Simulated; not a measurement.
# Mg2H4, a composed functional: a self-consistent calculation at fixed positions

Program: an electronic-structure code (development build), plane waves with its own PAW datasets. The cell matches entry 2310000 of the Crystallography Open Database, at 1.047 times its volume per atom.

## Input

Lengths are in Å, energies in eV and positions fractional. Keys for the starting density, mixing and convergence are left out.

```yaml
crystal:
  lattice:
    - [4.631805, 0.0, 0.0]
    - [0.0, 4.631805, 0.0]
    - [0.0, 0.0, 3.066852]
  atoms:
    - { symbol: Mg, position: [0.0, 0.0, 0.0] }
    - { symbol: Mg, position: [0.5, 0.5, 0.5] }
    - { symbol: H, position: [0.3051, 0.3051, 0.0] }
    - { symbol: H, position: [0.1949, 0.8051, 0.5] }
    - { symbol: H, position: [0.6949, 0.6949, 0.0] }
    - { symbol: H, position: [0.8051, 0.1949, 0.5] }
kpoints:
  mp_grid: { grid: [4, 4, 6], shift: [0.0, 0.0, 0.0] }
magnetization:
  spin_polarized: false
scf:
  occupations: { method: gaussian, width: 0.2178 }
  lower_state_search: "off"
hamiltonian:
  pseudopotentials: { kind: paw }
  xc: { exchange: { rpbe: 0.58, slater: 0.42 }, correlation: lda }
basis:
  ecutwfc: 420
```

## Result

- Free energy: -3912.6820 eV per cell, -652.1137 eV per atom (its zero depends on the PAW datasets)
- Energy extrapolated to zero smearing: -3912.6820 eV per cell
- Valence electrons: 24
- k-points at the start of the run: 24
- Spin: not polarised

Electrons near each atom are the smooth valence density's integral over a sphere (radii in Å: Mg 1.40, H 0.66). The spheres may overlap, only waves up to 11 Å⁻¹ are summed, and the values aren't ionic charges.

| Atom | Electrons |
|---|---|
| Mg 1 | 8.95 |
| Mg 2 | 8.95 |
| H 3 | 0.70 |
| H 4 | 0.70 |
| H 5 | 0.70 |
| H 6 | 0.70 |

Long-wave Fourier components of the smooth valence density, as its integral over the cell times exp(-iG·r), in electrons:

| h k l | d, Å | Re | Im |
|---|---|---|---|
| 1 1 0 | 3.275 | 15.0 | 0.00 |
| 1 -1 0 | 3.275 | 15.0 | 0.00 |
| 0 1 1 | 2.557 | 12.2 | 0.00 |
| 0 1 -1 | 2.557 | 12.2 | 0.00 |
| 1 0 1 | 2.557 | 12.2 | 0.00 |
| 1 0 -1 | 2.557 | 12.2 | 0.00 |
| 0 2 0 | 2.316 | 10.7 | 0.00 |
| 2 0 0 | 2.316 | 10.7 | 0.00 |
| 1 1 1 | 2.239 | -2.19 | 0.00 |
| 1 1 -1 | 2.239 | -2.19 | 0.00 |
| 1 -1 1 | 2.239 | 2.19 | 0.00 |
| 1 -1 -1 | 2.239 | 2.19 | 0.00 |
| 1 2 0 | 2.071 | 1.32 | 0.00 |
| 1 -2 0 | 2.071 | -1.32 | 0.00 |

This state isn't known to be the ground state.
